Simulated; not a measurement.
# C15, r2SCAN: a self-consistent calculation at fixed positions

Program: an electronic-structure code (development build), plane waves with its own PAW datasets. The cell is a crystal's, with a point defect. It was generated, and needn't be a real material.

## Input

Lengths are in Å, energies in eV and positions fractional. Keys for the starting density, mixing and convergence are left out.

```yaml
crystal:
  lattice:
    - [0.0, 3.57831718, 3.57831718]
    - [3.57831718, 0.0, 3.57831718]
    - [3.57831718, 3.57831718, 0.0]
  atoms:
    - { symbol: C, position: [0.0, 0.0, 0.5] }
    - { symbol: C, position: [0.0, 0.5, 0.0] }
    - { symbol: C, position: [0.0, 0.5, 0.5] }
    - { symbol: C, position: [0.5, 0.0, 0.0] }
    - { symbol: C, position: [0.5, 0.0, 0.5] }
    - { symbol: C, position: [0.5, 0.5, 0.0] }
    - { symbol: C, position: [0.5, 0.5, 0.5] }
    - { symbol: C, position: [0.135195787, 0.135195787, 0.135195787], spin: 0.5 }
    - { symbol: C, position: [0.135195787, 0.135195787, 0.59441264], spin: 0.5 }
    - { symbol: C, position: [0.135195787, 0.59441264, 0.135195787], spin: 0.5 }
    - { symbol: C, position: [0.125, 0.625, 0.625] }
    - { symbol: C, position: [0.59441264, 0.135195787, 0.135195787], spin: 0.5 }
    - { symbol: C, position: [0.625, 0.125, 0.625] }
    - { symbol: C, position: [0.625, 0.625, 0.125] }
    - { symbol: C, position: [0.625, 0.625, 0.625] }
kpoints:
  mp_grid: { grid: [4, 4, 4], shift: [0.0, 0.0, 0.0] }
magnetization:
  spin_polarized: true
scf:
  occupations: { method: fermi_dirac }
hamiltonian:
  pseudopotentials: { kind: paw }
  xc: r2scan
basis:
  ecutwfc: 500
```

## Result

- Free energy: -3767.7688 eV per cell, -251.1846 eV per atom (its zero depends on the PAW datasets)
- Energy extrapolated to zero smearing: -3767.7345 eV per cell
- Valence electrons: 60
- k-points at the start of the run: 8
- Spin: collinear
- Total spin moment of the cell: about 0.4 μB

Electrons near each atom are the smooth valence density's integral over a sphere (radii in Å: C 1.06). The spheres may overlap, only waves up to 11 Å⁻¹ are summed, and the values aren't ionic charges. The spin moments are the program's own, from other spheres that don't overlap.

| Atom | Electrons | Spin moment, μB |
|---|---|---|
| C 1 | 4.75 | 0.00 |
| C 2 | 4.75 | 0.00 |
| C 3 | 4.75 | 0.00 |
| C 4 | 4.75 | 0.00 |
| C 5 | 4.75 | 0.00 |
| C 6 | 4.75 | 0.00 |
| C 7 | 4.69 | 0.00 |
| C 8 | 4.44 | 0.06 |
| C 9 | 4.44 | 0.06 |
| C 10 | 4.44 | 0.06 |
| C 11 | 4.66 | 0.00 |
| C 12 | 4.44 | 0.06 |
| C 13 | 4.66 | 0.00 |
| C 14 | 4.66 | 0.00 |
| C 15 | 4.66 | 0.00 |

Long-wave Fourier components of the smooth valence density, as its integral over the cell times exp(-iG·r), in electrons:

| h k l | d, Å | Re | Im |
|---|---|---|---|
| 0 0 1 | 4.132 | -3.61 | -0.80 |
| 0 1 0 | 4.132 | -3.61 | -0.80 |
| 1 0 0 | 4.132 | -3.61 | -0.80 |
| 1 1 1 | 4.132 | -3.61 | 0.80 |
| 0 1 1 | 3.578 | -3.93 | 0.00 |
| 1 0 1 | 3.578 | -3.93 | 0.00 |
| 1 1 0 | 3.578 | -3.93 | 0.00 |
| 0 1 -1 | 2.530 | -1.72 | 0.00 |
| 1 0 -1 | 2.530 | -1.72 | 0.00 |
| 1 1 2 | 2.530 | -1.72 | 0.00 |
| 1 2 1 | 2.530 | -1.72 | 0.00 |
| 1 -1 0 | 2.530 | -1.72 | 0.00 |
| 2 1 1 | 2.530 | -1.72 | 0.00 |
| 0 1 2 | 2.158 | -1.47 | 0.28 |

This state isn't known to be the ground state.
